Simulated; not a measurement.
# P2Ni2Eu, PBE +U: a self-consistent calculation at fixed positions

Program: an electronic-structure code (development build), plane waves with its own PAW datasets. The cell matches entry 1527591 of the Crystallography Open Database, at 1.010 times its volume per atom.

## Input

Lengths are in Å, energies in eV and positions fractional. Keys for the starting density, mixing and convergence are left out.

```yaml
crystal:
  lattice:
    - [-1.97525634, 1.97525634, 4.74954349]
    - [1.97525634, -1.97525634, 4.74954349]
    - [1.97525634, 1.97525634, -4.74954349]
  atoms:
    - { symbol: P, position: [0.3748, 0.3748, 0.0] }
    - { symbol: P, position: [0.6252, 0.6252, 0.0] }
    - { symbol: Ni, position: [0.75, 0.25, 0.5] }
    - { symbol: Ni, position: [0.25, 0.75, 0.5] }
    - { symbol: Eu, position: [0.0, 0.0, 0.0] }
kpoints:
  mp_grid: { grid: [5, 5, 6], shift: [0.5, 0.5, 0.5] }
magnetization:
  spin_polarized: true
scf:
  occupations: { method: gaussian, width: 0.0135 }
hamiltonian:
  pseudopotentials: { kind: paw }
  xc: pbe
  hubbard:
    projectors: all-electron-ortho-atomic
    sites:
      - { species: Eu, l: f, u_eff: 6.58 }
      - { species: Ni, l: d, u_eff: 1.94 }
basis:
  ecutwfc: 420
```

## Result

- Free energy: -21959.3083 eV per cell, -4391.8617 eV per atom (its zero depends on the PAW datasets)
- Energy extrapolated to zero smearing: -21959.3082 eV per cell
- Valence electrons: 63
- k-points at the start of the run: 45
- Spin: collinear
- Total spin moment of the cell: about 7.0 μB

Electrons near each atom are the smooth valence density's integral over a sphere (radii in Å: P 1.39, Ni 1.38, Eu 1.40). The spheres may overlap, only waves up to 11 Å⁻¹ are summed, and the values aren't ionic charges. The spin moments are the program's own, from other spheres that don't overlap.

| Atom | Electrons | Spin moment, μB |
|---|---|---|
| P 1 | 4.87 | -0.02 |
| P 2 | 4.87 | -0.02 |
| Ni 3 | 18.03 | -0.01 |
| Ni 4 | 18.03 | -0.01 |
| Eu 5 | 15.03 | 6.83 |

Long-wave Fourier components of the smooth valence density, as its integral over the cell times exp(-iG·r), in electrons:

| h k l | d, Å | Re | Im |
|---|---|---|---|
| 1 1 -1 | 4.750 | -18.7 | 0.00 |
| 0 1 -1 | 3.648 | 7.89 | 0.00 |
| 0 1 0 | 3.648 | 7.89 | 0.00 |
| 1 0 0 | 3.648 | 7.89 | 0.00 |
| 1 0 -1 | 3.648 | 7.89 | 0.00 |
| 0 0 1 | 2.793 | -14.3 | 0.00 |
| 1 -1 0 | 2.793 | -14.3 | 0.00 |
| 1 2 -2 | 2.471 | 9.50 | 0.00 |
| 1 2 -1 | 2.471 | 9.50 | 0.00 |
| 2 1 -1 | 2.471 | 9.50 | 0.00 |
| 2 1 -2 | 2.471 | 9.50 | 0.00 |
| 0 2 -1 | 2.408 | 31.9 | 0.00 |
| 1 1 0 | 2.408 | 31.9 | 0.00 |
| 1 1 -2 | 2.408 | 31.9 | 0.00 |

This state isn't known to be the ground state.
